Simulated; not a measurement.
# SbCdZn, PBE: a self-consistent calculation at fixed positions

Program: an electronic-structure code (development build), plane waves with its own PAW datasets. The cell is a known structure type with other elements put in, then strained and with its atoms displaced. It was generated, and needn't be a real material.

## Input

Lengths are in Å, energies in eV and positions fractional. Keys for the starting density, mixing and convergence are left out.

```yaml
crystal:
  lattice:
    - [0.01148, 3.130466, 3.104633]
    - [3.182982, -0.033617, 3.149729]
    - [3.145052, 3.137632, 0.004314]
  atoms:
    - { symbol: Sb, position: [0.04329, 0.05437, 0.951649] }
    - { symbol: Cd, position: [0.473468, 0.529978, 0.531175] }
    - { symbol: Zn, position: [0.258586, 0.242831, 0.275329] }
kpoints:
  mp_grid: { grid: [5, 5, 5], shift: [0.0, 0.5, 0.5] }
magnetization:
  spin_polarized: false
scf:
  occupations: { method: fermi_dirac }
  lower_state_search: "off"
hamiltonian:
  pseudopotentials: { kind: paw }
  xc: pbe
basis:
  ecutwfc: 420
```

## Result

- Free energy: -18057.0812 eV per cell, -6019.0271 eV per atom (its zero depends on the PAW datasets)
- Energy extrapolated to zero smearing: -18057.0590 eV per cell
- Valence electrons: 47
- k-points at the start of the run: 63
- Spin: not polarised

Electrons near each atom are the smooth valence density's integral over a sphere (radii in Å: Sb 1.40, Cd 1.40, Zn 1.40). The spheres may overlap, only waves up to 11 Å⁻¹ are summed, and the values aren't ionic charges.

| Atom | Electrons |
|---|---|
| Sb 1 | 13.25 |
| Cd 2 | 18.87 |
| Zn 3 | 11.55 |

Long-wave Fourier components of the smooth valence density, as its integral over the cell times exp(-iG·r), in electrons:

| h k l | d, Å | Re | Im |
|---|---|---|---|
| 0 1 0 | 3.676 | -4.73 | -9.91 |
| 1 1 1 | 3.624 | -3.39 | 9.26 |
| 0 0 1 | 3.618 | -6.46 | -3.17 |
| 1 0 0 | 3.606 | -5.47 | -14.4 |
| 0 1 1 | 3.158 | 13.6 | -4.58 |
| 1 0 1 | 3.151 | 14.7 | 1.73 |
| 1 1 0 | 3.124 | 12.7 | -5.51 |
| 1 -1 0 | 2.240 | 23.4 | 3.42 |
| 1 2 1 | 2.239 | 21.8 | -9.00 |
| 0 1 -1 | 2.233 | 22.5 | -2.47 |
| 1 1 2 | 2.221 | 22.6 | -6.44 |
| 2 1 1 | 2.204 | 22.5 | -5.61 |
| 1 0 -1 | 2.204 | 21.9 | 0.86 |
| 0 2 1 | 1.917 | -1.79 | 8.74 |

This state isn't known to be the ground state.
